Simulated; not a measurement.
# Rb2O4, PBE: a self-consistent calculation at fixed positions

Program: an electronic-structure code (development build), plane waves with its own PAW datasets. The cell is strained, with displaced atoms. It was generated, and needn't be a real material.

## Input

Lengths are in Å, energies in eV and positions fractional. Keys for the starting density, mixing and convergence are left out.

```yaml
crystal:
  lattice:
    - [-2.154416, 2.008728, 3.550868]
    - [4.40566, 0.031755, 0.03928]
    - [2.217927, 6.247501, -3.646126]
  atoms:
    - { symbol: Rb, position: [0.001187, 0.002916, 0.001193] }
    - { symbol: Rb, position: [0.514639, 0.01419, 0.500278] }
    - { symbol: O, position: [0.101596, 0.413701, 0.293188] }
    - { symbol: O, position: [0.588812, 0.399605, 0.799059] }
    - { symbol: O, position: [0.356816, 0.588774, 0.203329] }
    - { symbol: O, position: [0.897231, 0.581021, 0.716807] }
kpoints:
  mp_grid: { grid: [5, 5, 3], shift: [0.0, 0.0, 0.0] }
magnetization:
  spin_polarized: false
scf:
  occupations: { method: fermi_dirac, width: 0.0103 }
  lower_state_search: "off"
hamiltonian:
  pseudopotentials: { kind: paw }
  xc: pbe
basis:
  ecutwfc: 420
```

## Result

- Free energy: -8798.9329 eV per cell, -1466.4888 eV per atom (its zero depends on the PAW datasets)
- Energy extrapolated to zero smearing: -8798.9289 eV per cell
- Valence electrons: 42
- k-points at the start of the run: 38
- Spin: not polarised

Electrons near each atom are the smooth valence density's integral over a sphere (radii in Å: Rb 1.40, O 0.95). The spheres may overlap, only waves up to 11 Å⁻¹ are summed, and the values aren't ionic charges.

| Atom | Electrons |
|---|---|
| Rb 1 | 7.46 |
| Rb 2 | 7.45 |
| O 3 | 5.95 |
| O 4 | 5.61 |
| O 5 | 5.95 |
| O 6 | 5.61 |

Long-wave Fourier components of the smooth valence density, as the integral over the cell of the density times exp(-iG·r), in electrons:

| h k l | d, Å | Re | Im |
|---|---|---|---|
| 0 0 1 | 7.229 | 0.69 | 0.12 |
| 1 0 0 | 4.103 | 0.69 | -0.72 |
| 0 1 0 | 3.786 | -5.98 | -1.02 |
| 0 1 1 | 3.779 | 0.10 | 0.41 |
| 1 -1 -1 | 3.725 | -5.50 | -1.23 |
| 1 -1 0 | 3.705 | -1.46 | 0.38 |
| 0 0 2 | 3.615 | -6.18 | 0.56 |
| 1 0 -1 | 3.593 | 17.5 | 0.34 |
| 1 0 1 | 3.544 | -5.33 | -1.67 |
| 0 1 -1 | 3.046 | -0.74 | 0.39 |
| 0 1 2 | 3.035 | 25.9 | -0.75 |
| 1 -1 -2 | 3.022 | 0.25 | -0.47 |
| 1 -1 1 | 2.989 | 25.4 | 0.71 |
| 1 0 -2 | 2.734 | -0.07 | 1.26 |

This state isn't known to be the ground state.
